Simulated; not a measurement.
# K2Pt2As, revPBE: a self-consistent calculation at fixed positions

Program: an electronic-structure code (development build), plane waves with its own PAW datasets. The cell is a crystal's, with a point defect. It was generated, and needn't be a real material.

## Input

Lengths are in Å, energies in eV and positions fractional. Keys for the starting density, mixing and convergence are left out.

```yaml
crystal:
  lattice:
    - [4.307431, -0.008703, -0.028074]
    - [-2.161252, 3.789709, -0.028287]
    - [-0.067921, -0.118239, 10.920616]
  atoms:
    - { symbol: K, position: [0.004709, 0.010031, 0.000697] }
    - { symbol: K, position: [0.003931, 0.99766, 0.493727] }
    - { symbol: Pt, position: [0.31977, 0.654042, 0.749179] }
    - { symbol: Pt, position: [0.658157, 0.337073, 0.250759] }
    - { symbol: As, position: [0.324493, 0.671552, 0.256839] }
kpoints:
  mp_grid: { grid: [5, 5, 2], shift: [0.0, 0.5, 0.0] }
magnetization:
  spin_polarized: false
scf:
  occupations: { method: fermi_dirac, width: 0.0776 }
  lower_state_search: "off"
hamiltonian:
  pseudopotentials: { kind: paw }
  xc: revpbe
basis:
  ecutwfc: 420
```

## Result

- Free energy: -33007.1764 eV per cell, -6601.4353 eV per atom (its zero depends on the PAW datasets)
- Energy extrapolated to zero smearing: -33007.1256 eV per cell
- Valence electrons: 69
- k-points at the start of the run: 26
- Spin: not polarised

Electrons near each atom are the smooth valence density's integral over a sphere (radii in Å: K 1.40, Pt 1.40, As 1.40). The spheres may overlap, only waves up to 11 Å⁻¹ are summed, and the values aren't ionic charges.

| Atom | Electrons |
|---|---|
| K 1 | 7.81 |
| K 2 | 7.82 |
| Pt 3 | 16.61 |
| Pt 4 | 16.92 |
| As 5 | 14.08 |

Long-wave Fourier components of the smooth valence density, as its integral over the cell times exp(-iG·r), in electrons:

| h k l | d, Å | Re | Im |
|---|---|---|---|
| 0 0 1 | 10.918 | -0.79 | -14.7 |
| 0 0 2 | 5.459 | -29.6 | 1.62 |
| 0 1 0 | 3.785 | -7.52 | 9.44 |
| 1 -1 0 | 3.750 | -6.67 | 8.84 |
| 1 0 0 | 3.737 | -5.70 | -11.4 |
| 0 0 3 | 3.639 | 1.84 | 10.2 |
| 0 1 -1 | 3.600 | 11.6 | -5.24 |
| 1 0 -1 | 3.559 | -11.7 | -5.79 |
| 0 1 1 | 3.552 | -10.9 | 3.46 |
| 1 -1 -1 | 3.547 | 13.3 | -5.08 |
| 1 -1 1 | 3.547 | -12.7 | 5.14 |
| 1 0 1 | 3.512 | 12.1 | 6.55 |
| 0 1 -2 | 3.143 | 28.3 | -8.92 |
| 1 0 -2 | 3.116 | 25.3 | 9.64 |

This state isn't known to be the ground state.
